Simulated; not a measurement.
# O3PbTi, a composed functional +U: a self-consistent calculation at fixed positions

Program: an electronic-structure code (development build), plane waves with its own PAW datasets. The cell is strained, with displaced atoms. It was generated, and needn't be a real material.

## Input

Lengths are in Å, energies in eV and positions fractional. Keys for the starting density, mixing and convergence are left out.

```yaml
crystal:
  lattice:
    - [3.89687314, -0.01072796, 0.04788599]
    - [-0.01072796, 3.86325219, 0.01479389]
    - [0.05071825, 0.01566888, 4.24160595]
  atoms:
    - { symbol: O, position: [0.51029388, 0.01147826, 0.61553945] }
    - { symbol: O, position: [0.99356607, 0.50764724, 0.62087853] }
    - { symbol: O, position: [0.48111083, 0.4986041, 0.13326689] }
    - { symbol: Pb, position: [6.877e-05, 0.00350713, 0.00215797] }
    - { symbol: Ti, position: [0.491184, 0.49455045, 0.53929445] }
kpoints:
  mp_grid: { grid: [5, 5, 4], shift: [0.5, 0.5, 0.0] }
magnetization:
  spin_polarized: true
scf:
  occupations: { method: fermi_dirac }
hamiltonian:
  pseudopotentials: { kind: paw }
  xc: { exchange: r2scan, correlation: pbesol }
  hubbard:
    projectors: all-electron-ortho-atomic
    sites: [{ species: Ti, l: d, u_eff: 2.44 }]
basis:
  ecutwfc: 500
```

## Result

- Free energy: -16156.1643 eV per cell, -3231.2329 eV per atom (its zero depends on the PAW datasets)
- Energy extrapolated to zero smearing: -16156.1643 eV per cell
- Valence electrons: 44
- k-points at the start of the run: 51
- Spin: collinear, with every site's spin moment under 0.01 μB

Electrons near each atom are the smooth valence density's integral over a sphere (radii in Å: O 0.95, Pb 1.40, Ti 1.40). The spheres may overlap, only waves up to 11 Å⁻¹ are summed, and the values aren't ionic charges.

| Atom | Electrons |
|---|---|
| O 1 | 5.79 |
| O 2 | 5.78 |
| O 3 | 5.78 |
| Pb 4 | 11.81 |
| Ti 5 | 12.12 |

Eigenvalues of the Hubbard occupation matrices (spin up; spin down):

- Ti 5 3d: 0.14 0.19 0.19 0.27 0.29; 0.14 0.19 0.19 0.27 0.29

Long-wave Fourier components of the smooth valence density, as the integral over the cell of the density times exp(-iG·r), in electrons:

| h k l | d, Å | Re | Im |
|---|---|---|---|
| 0 0 1 | 4.241 | -3.07 | 5.18 |
| 1 0 0 | 3.896 | -4.24 | -0.54 |
| 0 1 0 | 3.863 | -4.30 | -0.67 |
| 1 0 1 | 2.904 | 10.5 | 1.28 |
| 0 1 1 | 2.867 | 10.8 | 1.52 |
| 0 1 -1 | 2.845 | 10.5 | -1.24 |
| 1 0 -1 | 2.835 | 11.4 | -1.89 |
| 1 -1 0 | 2.751 | 9.10 | 0.34 |
| 1 1 0 | 2.735 | 9.04 | 1.62 |
| 1 1 1 | 2.323 | 7.73 | -7.16 |
| 1 -1 1 | 2.320 | 8.38 | -5.93 |
| 1 -1 -1 | 2.296 | 7.22 | 6.90 |
| 1 1 -1 | 2.276 | 7.77 | 5.61 |
| 0 0 2 | 2.120 | 9.44 | -12.5 |

This state isn't known to be the ground state.
